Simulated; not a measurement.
# O2Ce2Br6, r2SCAN: a self-consistent calculation at fixed positions

Program: an electronic-structure code (development build), plane waves with its own PAW datasets. The cell is a known structure type with other elements put in, at an estimated volume. It was generated, and needn't be a real material.

## Input

Lengths are in Å, energies in eV and positions fractional. Keys for the starting density, mixing and convergence are left out.

```yaml
crystal:
  lattice:
    - [0.0, 3.99604118, 0.0]
    - [8.72862992, -1.9980211, 0.0]
    - [3.86834516, 0.0, -8.8249024]
  atoms:
    - { symbol: O, position: [0.731, 0.462, 0.579] }
    - { symbol: O, position: [0.269, 0.538, 0.421] }
    - { symbol: Ce, position: [0.196, 0.392, 0.6849] }
    - { symbol: Ce, position: [0.804, 0.608, 0.3151] }
    - { symbol: Br, position: [0.33, 0.66, 0.7505] }
    - { symbol: Br, position: [0.67, 0.34, 0.2495] }
    - { symbol: Br, position: [0.6169, 0.2338, 0.9341] }
    - { symbol: Br, position: [0.3831, 0.7662, 0.0659] }
    - { symbol: Br, position: [0.0479, 0.0958, 0.6497] }
    - { symbol: Br, position: [0.9521, 0.9042, 0.3503] }
kpoints:
  mp_grid: { grid: [5, 3, 2], shift: [0.0, 0.0, 0.5] }
magnetization:
  spin_polarized: false
scf:
  occupations: { method: fermi_dirac, width: 0.0868 }
  lower_state_search: standard
hamiltonian:
  pseudopotentials: { kind: paw }
  xc: r2scan
basis:
  ecutwfc: 500
```

## Result

- Free energy: -31086.1883 eV per cell, -3108.6188 eV per atom (its zero depends on the PAW datasets)
- Energy extrapolated to zero smearing: -31086.0250 eV per cell
- Valence electrons: 78
- k-points at the start of the run: 15
- Spin: not polarised

Electrons near each atom are the smooth valence density's integral over a sphere (radii in Å: O 0.95, Ce 1.40, Br 1.40). The spheres may overlap, only waves up to 11 Å⁻¹ are summed, and the values aren't ionic charges.

| Atom | Electrons |
|---|---|
| O 1 | 5.69 |
| O 2 | 5.69 |
| Ce 3 | 9.39 |
| Ce 4 | 9.39 |
| Br 5 | 6.01 |
| Br 6 | 6.01 |
| Br 7 | 6.00 |
| Br 8 | 6.00 |
| Br 9 | 5.98 |
| Br 10 | 5.98 |

Long-wave Fourier components of the smooth valence density, as its integral over the cell times exp(-iG·r), in electrons:

| h k l | d, Å | Re | Im |
|---|---|---|---|
| 0 0 1 | 8.825 | -14.4 | 0.00 |
| 0 1 0 | 7.994 | -22.2 | 0.00 |
| 0 1 1 | 7.646 | 24.1 | 0.00 |
| 0 1 -1 | 5.008 | -0.23 | 0.00 |
| 0 1 2 | 4.754 | -1.46 | 0.00 |
| 0 0 2 | 4.412 | -9.94 | 0.00 |
| 0 2 1 | 4.357 | -18.7 | 0.00 |
| 0 2 0 | 3.997 | 3.19 | 0.00 |
| 1 0 0 | 3.877 | 0.82 | 0.00 |
| 1 -1 0 | 3.877 | 0.82 | 0.00 |
| 0 2 2 | 3.823 | 7.16 | 0.00 |
| 1 0 1 | 3.684 | 2.01 | 0.00 |
| 1 -1 -1 | 3.684 | 2.01 | 0.00 |
| 1 0 -1 | 3.429 | -20.0 | 0.00 |

This state isn't known to be the ground state.
